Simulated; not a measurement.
# In2TiTeO6, a composed functional: a self-consistent calculation at fixed positions

Program: an electronic-structure code (development build), plane waves with its own PAW datasets. The cell is a known structure type with other elements put in, at an estimated volume. It was generated, and needn't be a real material.

## Input

Lengths are in Å, energies in eV and positions fractional. Keys for the starting density, mixing and convergence are left out.

```yaml
crystal:
  lattice:
    - [-2.75675663, 2.75675663, 3.89747265]
    - [2.75675663, -2.75675663, 3.89747265]
    - [2.75675663, 2.75675663, -3.89747265]
  atoms:
    - { symbol: In, position: [0.25, 0.75, 0.5] }
    - { symbol: In, position: [0.75, 0.25, 0.5] }
    - { symbol: Ti, position: [0.0, 0.0, 0.0] }
    - { symbol: Te, position: [0.5, 0.5, 0.0] }
    - { symbol: O, position: [0.26145, 0.26145, 0.5229] }
    - { symbol: O, position: [0.26145, 0.73855, 0.0] }
    - { symbol: O, position: [0.73855, 0.73855, 0.4771] }
    - { symbol: O, position: [0.73855, 0.26145, 0.0] }
    - { symbol: O, position: [0.2596, 0.2596, 0.0] }
    - { symbol: O, position: [0.7404, 0.7404, 0.0] }
kpoints:
  mp_grid: { grid: [4, 4, 5], shift: [0.0, 0.0, 0.5] }
magnetization:
  spin_polarized: false
scf:
  occupations: { method: fermi_dirac }
  lower_state_search: "off"
hamiltonian:
  pseudopotentials: { kind: paw }
  xc: { exchange: slater, correlation: vwn5 }
basis:
  ecutwfc: 420
```

## Result

- Free energy: -23523.7786 eV per cell, -2352.3779 eV per atom (its zero depends on the PAW datasets)
- Energy extrapolated to zero smearing: -23523.7189 eV per cell
- Valence electrons: 90
- k-points at the start of the run: 27
- Spin: not polarised

Electrons near each atom are the smooth valence density's integral over a sphere (radii in Å: In 1.40, Ti 1.40, Te 1.40, O 0.95). The spheres may overlap, only waves up to 11 Å⁻¹ are summed, and the values aren't ionic charges.

| Atom | Electrons |
|---|---|
| In 1 | 11.41 |
| In 2 | 11.41 |
| Ti 3 | 11.37 |
| Te 4 | 16.00 |
| O 5 | 5.76 |
| O 6 | 5.76 |
| O 7 | 5.76 |
| O 8 | 5.76 |
| O 9 | 5.75 |
| O 10 | 5.75 |

Long-wave Fourier components of the smooth valence density, as its integral over the cell times exp(-iG·r), in electrons:

| h k l | d, Å | Re | Im |
|---|---|---|---|
| 0 1 0 | 4.501 | -4.92 | 0.00 |
| 0 1 -1 | 4.501 | -4.92 | 0.00 |
| 1 0 0 | 4.501 | -4.92 | 0.00 |
| 1 0 -1 | 4.501 | -4.92 | 0.00 |
| 0 0 1 | 3.899 | 11.3 | 0.00 |
| 1 -1 0 | 3.899 | 11.3 | 0.00 |
| 1 1 -1 | 3.897 | 11.3 | 0.00 |
| 1 -1 1 | 2.757 | 20.9 | 0.00 |
| 1 -1 -1 | 2.757 | 20.9 | 0.00 |
| 0 2 -1 | 2.756 | 20.8 | 0.00 |
| 1 1 0 | 2.756 | 20.8 | 0.00 |
| 1 1 -2 | 2.756 | 20.8 | 0.00 |
| 2 0 -1 | 2.756 | 20.8 | 0.00 |
| 0 1 1 | 2.351 | -0.93 | 0.00 |

This state isn't known to be the ground state.
